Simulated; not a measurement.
# YbIn5Co, PBE +U: a self-consistent calculation at fixed positions

Program: an electronic-structure code (development build), plane waves with its own PAW datasets. The cell is strained, with displaced atoms. It was generated, and needn't be a real material.

## Input

Lengths are in Å, energies in eV and positions fractional. Keys for the starting density, mixing and convergence are left out.

```yaml
crystal:
  lattice:
    - [4.469969, 0.1026, 0.010769]
    - [0.1026, 4.481157, 0.001496]
    - [0.017557, 0.002439, 7.236466]
  atoms:
    - { symbol: Yb, position: [0.038476, 0.964107, 0.986425], spin: 1.0 }
    - { symbol: In, position: [0.487056, 0.465511, 0.002772] }
    - { symbol: In, position: [0.463327, 0.02515, 0.290781] }
    - { symbol: In, position: [0.9874, 0.38501, 0.285787] }
    - { symbol: In, position: [0.426584, 0.075862, 0.693775] }
    - { symbol: In, position: [0.982125, 0.488742, 0.661716] }
    - { symbol: Co, position: [0.0007, 0.984694, 0.504527], spin: -3.0 }
kpoints:
  mp_grid: { grid: [4, 4, 3], shift: [0.5, 0.5, 0.5] }
magnetization:
  spin_polarized: true
scf:
  occupations: { method: fermi_dirac }
hamiltonian:
  pseudopotentials: { kind: paw }
  xc: pbe
  hubbard:
    projectors: all-electron-ortho-atomic
    sites:
      - { species: Co, l: d, u_eff: 3.5 }
      - { species: Yb, l: f, u_eff: 2.87 }
basis:
  ecutwfc: 420
```

## Result

- Free energy: -46906.4183 eV per cell, -6700.9169 eV per atom (its zero depends on the PAW datasets)
- Energy extrapolated to zero smearing: -46906.3810 eV per cell
- Valence electrons: 106
- k-points at the start of the run: 24
- Spin: collinear
- Total spin moment of the cell: about -0.8 μB

Electrons near each atom are the smooth valence density's integral over a sphere (radii in Å: Yb 1.40, In 1.40, Co 1.39). The spheres may overlap, only waves up to 11 Å⁻¹ are summed, and the values aren't ionic charges. The spin moments are the program's own, from other spheres that don't overlap.

| Atom | Electrons | Spin moment, μB |
|---|---|---|
| Yb 1 | 22.29 | 0.02 |
| In 2 | 11.62 | 0.01 |
| In 3 | 11.70 | 0.01 |
| In 4 | 11.77 | 0.01 |
| In 5 | 11.72 | 0.01 |
| In 6 | 11.71 | 0.01 |
| Co 7 | 16.96 | -1.01 |

Long-wave Fourier components of the smooth valence density, as its integral over the cell times exp(-iG·r), in electrons:

| h k l | d, Å | Re | Im |
|---|---|---|---|
| 0 0 1 | 7.236 | 1.97 | 0.37 |
| 0 1 0 | 4.478 | 25.6 | -9.58 |
| 1 0 0 | 4.466 | 25.4 | -10.4 |
| 1 0 1 | 3.809 | -4.86 | -2.04 |
| 0 1 1 | 3.808 | -6.77 | 4.25 |
| 0 1 -1 | 3.807 | -0.34 | 4.34 |
| 1 0 -1 | 3.793 | -8.81 | -5.78 |
| 0 0 2 | 3.618 | 14.4 | -3.43 |
| 1 1 0 | 3.237 | 8.38 | -4.53 |
| 1 -1 0 | 3.092 | 9.69 | -14.7 |
| 1 1 1 | 2.959 | 15.6 | 3.43 |
| 1 1 -1 | 2.951 | 25.0 | 2.14 |
| 1 -1 1 | 2.846 | 25.2 | -1.61 |
| 1 -1 -1 | 2.840 | 9.28 | -8.39 |

This state isn't known to be the ground state.
